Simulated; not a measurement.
# Rb2Ag2S8Sm4, PBE: a self-consistent calculation at fixed positions

Program: an electronic-structure code (development build), plane waves with its own PAW datasets. The cell is a known structure type with other elements put in, then strained and with its atoms displaced. It was generated, and needn't be a real material.

## Input

Lengths are in Å, energies in eV and positions fractional. Keys for the starting density, mixing and convergence are left out.

```yaml
crystal:
  lattice:
    - [4.076407, -0.047368, 0.00752]
    - [2.119207, -7.096552, -0.027426]
    - [-0.025956, -0.062943, -13.969365]
  atoms:
    - { symbol: Rb, position: [0.078064, 0.785913, 0.754568] }
    - { symbol: Rb, position: [0.90021, 0.196775, 0.245702] }
    - { symbol: Ag, position: [0.868081, 0.305486, 0.748539] }
    - { symbol: Ag, position: [0.165072, 0.66739, 0.253345] }
    - { symbol: S, position: [0.430464, 0.14721, 0.74849] }
    - { symbol: S, position: [0.580992, 0.847207, 0.247346] }
    - { symbol: S, position: [0.053379, 0.989038, 0.004501] }
    - { symbol: S, position: [0.026764, 0.985915, 0.492084] }
    - { symbol: Sm, position: [0.342029, 0.285578, 0.936883] }
    - { symbol: Sm, position: [0.644059, 0.717422, 0.422001] }
    - { symbol: Sm, position: [0.639377, 0.729198, 0.053032] }
    - { symbol: Sm, position: [0.376962, 0.283884, 0.571133] }
    - { symbol: S, position: [0.306151, 0.458686, 0.389497] }
    - { symbol: S, position: [0.756112, 0.538753, 0.8761] }
    - { symbol: S, position: [0.744039, 0.542559, 0.611234] }
    - { symbol: S, position: [0.280043, 0.48253, 0.11485] }
kpoints:
  mp_grid: { grid: [5, 3, 2], shift: [0.5, 0.5, 0.0] }
magnetization:
  spin_polarized: false
scf:
  occupations: { method: fermi_dirac }
  lower_state_search: "off"
hamiltonian:
  pseudopotentials: { kind: paw }
  xc: pbe
basis:
  ecutwfc: 420
```

## Result

- Free energy: -61915.6343 eV per cell, -3869.7271 eV per atom (its zero depends on the PAW datasets)
- Energy extrapolated to zero smearing: -61914.0337 eV per cell
- Valence electrons: 168
- k-points at the start of the run: 16
- Spin: not polarised

Electrons near each atom are the smooth valence density's integral over a sphere (radii in Å: Rb 1.40, Ag 1.40, S 1.32, Sm 1.40). The spheres may overlap, only waves up to 11 Å⁻¹ are summed, and the values aren't ionic charges.

| Atom | Electrons |
|---|---|
| Rb 1 | 7.49 |
| Rb 2 | 7.48 |
| Ag 3 | 18.41 |
| Ag 4 | 18.41 |
| S 5 | 5.59 |
| S 6 | 5.52 |
| S 7 | 5.31 |
| S 8 | 5.22 |
| Sm 9 | 13.64 |
| Sm 10 | 13.70 |
| Sm 11 | 13.68 |
| Sm 12 | 13.66 |
| S 13 | 5.43 |
| S 14 | 5.43 |
| S 15 | 5.36 |
| S 16 | 5.44 |

Long-wave Fourier components of the smooth valence density, as its integral over the cell times exp(-iG·r), in electrons:

| h k l | d, Å | Re | Im |
|---|---|---|---|
| 0 0 1 | 13.969 | 0.79 | 0.12 |
| 0 1 0 | 7.071 | -24.9 | 0.96 |
| 0 0 2 | 6.984 | -10.3 | 2.43 |
| 0 1 1 | 6.332 | 44.7 | 1.98 |
| 0 1 -1 | 6.286 | -42.4 | 0.07 |
| 0 1 2 | 4.992 | 1.17 | 0.80 |
| 0 1 -2 | 4.947 | 9.28 | 3.03 |
| 0 0 3 | 4.656 | 6.15 | -0.81 |
| 1 1 0 | 3.941 | -5.56 | 0.41 |
| 0 1 3 | 3.905 | 13.6 | -0.35 |
| 1 0 0 | 3.892 | -1.50 | -2.41 |
| 0 1 -3 | 3.873 | -15.0 | 6.17 |
| 1 1 -1 | 3.794 | -14.2 | 1.01 |
| 1 1 1 | 3.791 | 8.68 | -4.95 |

This state isn't known to be the ground state.
